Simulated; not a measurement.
# TiS2Li, LDA: a self-consistent calculation at fixed positions

Program: an electronic-structure code (development build), plane waves with its own PAW datasets. The cell is strained, with displaced atoms. It was generated, and needn't be a real material.

## Input

Lengths are in Å, energies in eV and positions fractional. Keys for the starting density, mixing and convergence are left out.

```yaml
crystal:
  lattice:
    - [1.668289, 2.819145, -0.060086]
    - [-1.765782, 2.875432, -0.003081]
    - [-0.101979, -0.065241, 6.360195]
  atoms:
    - { symbol: Ti, position: [0.953328, 0.995175, 0.994063], spin: 1, spin_axis: [1.0, 0.0, 0.0] }
    - { symbol: S, position: [0.359423, 0.354319, 0.236415] }
    - { symbol: S, position: [0.651324, 0.676372, 0.762852] }
    - { symbol: Li, position: [0.016772, 0.97874, 0.493323] }
kpoints:
  mp_grid: { grid: [6, 6, 3], shift: [0.0, 0.5, 0.5] }
magnetization:
  noncollinear: true
  spin_orbit: false
  spin_spiral: { q: [0.0, 0.0, 0.0] }
scf:
  occupations: { method: fermi_dirac }
hamiltonian:
  pseudopotentials: { kind: paw }
  xc: lda
basis:
  ecutwfc: 420
```

## Result

- Free energy: -4396.9660 eV per cell, -1099.2415 eV per atom (its zero depends on the PAW datasets)
- Energy extrapolated to zero smearing: -4396.9330 eV per cell
- Valence electrons: 27
- k-points at the start of the run: 54
- Spin: spinor wavefunctions, with every site's spin moment under 0.01 μB

Electrons near each atom are the smooth valence density's integral over a sphere (radii in Å: Ti 1.40, S 1.32, Li 1.40). The spheres may overlap, only waves up to 11 Å⁻¹ are summed, and the values aren't ionic charges.

| Atom | Electrons |
|---|---|
| Ti 1 | 11.17 |
| S 2 | 5.44 |
| S 3 | 5.48 |
| Li 4 | 2.86 |

Long-wave Fourier components of the smooth valence density, as its integral over the cell times exp(-iG·r), in electrons:

| h k l | d, Å | Re | Im |
|---|---|---|---|
| 0 0 1 | 6.356 | 8.75 | 0.28 |
| 0 0 2 | 3.178 | 3.68 | 0.71 |
| 0 1 0 | 2.984 | 6.34 | 0.75 |
| 1 0 0 | 2.895 | 5.55 | 1.97 |
| 1 1 0 | 2.846 | 6.75 | 2.52 |
| 0 1 1 | 2.719 | 1.06 | 0.53 |
| 0 1 -1 | 2.683 | 8.29 | -0.54 |
| 1 0 -1 | 2.675 | 7.80 | 1.84 |
| 1 1 -1 | 2.619 | 0.65 | 2.41 |
| 1 0 1 | 2.597 | 1.05 | 2.33 |
| 1 1 1 | 2.576 | 7.71 | 1.69 |
| 0 1 2 | 2.194 | 7.71 | 0.82 |
| 1 0 -2 | 2.183 | 8.47 | 0.77 |
| 0 1 -2 | 2.157 | 8.29 | -0.32 |

This state isn't known to be the ground state.
